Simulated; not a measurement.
# Ni2H2Nd, PBE: a self-consistent calculation at fixed positions

Program: an electronic-structure code (development build), plane waves with its own PAW datasets. The cell is a known structure type with other elements put in, then strained and with its atoms displaced. It was generated, and needn't be a real material.

## Input

Lengths are in Å, energies in eV and positions fractional. Keys for the starting density, mixing and convergence are left out.

```yaml
crystal:
  lattice:
    - [3.851468, 0.001676, -0.005846]
    - [-1.924283, 3.345966, 0.008882]
    - [-0.005969, 0.007024, 3.919908]
  atoms:
    - { symbol: Ni, position: [0.365218, 0.648892, 0.494204] }
    - { symbol: Ni, position: [0.674588, 0.366018, 0.518947] }
    - { symbol: H, position: [0.6633, 0.278564, 0.014602] }
    - { symbol: H, position: [0.310646, 0.596717, 0.980011] }
    - { symbol: Nd, position: [0.974792, 0.974724, 0.987683] }
kpoints:
  mp_grid: { grid: [5, 5, 5], shift: [0.5, 0.0, 0.5] }
magnetization:
  spin_polarized: false
scf:
  occupations: { method: cold, width: 0.0417 }
  lower_state_search: "off"
hamiltonian:
  pseudopotentials: { kind: paw }
  xc: pbe
basis:
  ecutwfc: 420
```

## Result

- Free energy: -19040.5871 eV per cell, -3808.1174 eV per atom (its zero depends on the PAW datasets)
- Energy extrapolated to zero smearing: -19040.5854 eV per cell
- Valence electrons: 52
- k-points at the start of the run: 63
- Spin: not polarised

Electrons near each atom are the smooth valence density's integral over a sphere (radii in Å: Ni 1.38, H 0.66, Nd 1.40). The spheres may overlap, only waves up to 11 Å⁻¹ are summed, and the values aren't ionic charges.

| Atom | Electrons |
|---|---|
| Ni 1 | 18.25 |
| Ni 2 | 18.25 |
| H 3 | 0.69 |
| H 4 | 0.68 |
| Nd 5 | 11.76 |

Long-wave Fourier components of the smooth valence density, as its integral over the cell times exp(-iG·r), in electrons:

| h k l | d, Å | Re | Im |
|---|---|---|---|
| 0 0 1 | 3.920 | -19.9 | 1.96 |
| 0 1 0 | 3.347 | -11.4 | 1.71 |
| 1 0 0 | 3.340 | -9.30 | 3.15 |
| 1 -1 0 | 3.337 | -1.41 | 0.88 |
| 0 1 1 | 2.550 | 21.4 | -0.63 |
| 1 -1 -1 | 2.546 | 9.82 | -0.41 |
| 1 0 -1 | 2.543 | 20.0 | -0.92 |
| 1 0 1 | 2.541 | 16.7 | -0.90 |
| 0 1 -1 | 2.541 | 18.7 | 0.13 |
| 1 -1 1 | 2.535 | 13.2 | -0.45 |
| 0 0 2 | 1.960 | 23.9 | -1.21 |
| 1 1 0 | 1.931 | 23.3 | -2.20 |
| 1 -2 0 | 1.930 | 22.1 | -1.59 |
| 2 -1 0 | 1.926 | 22.4 | -3.67 |

This state isn't known to be the ground state.
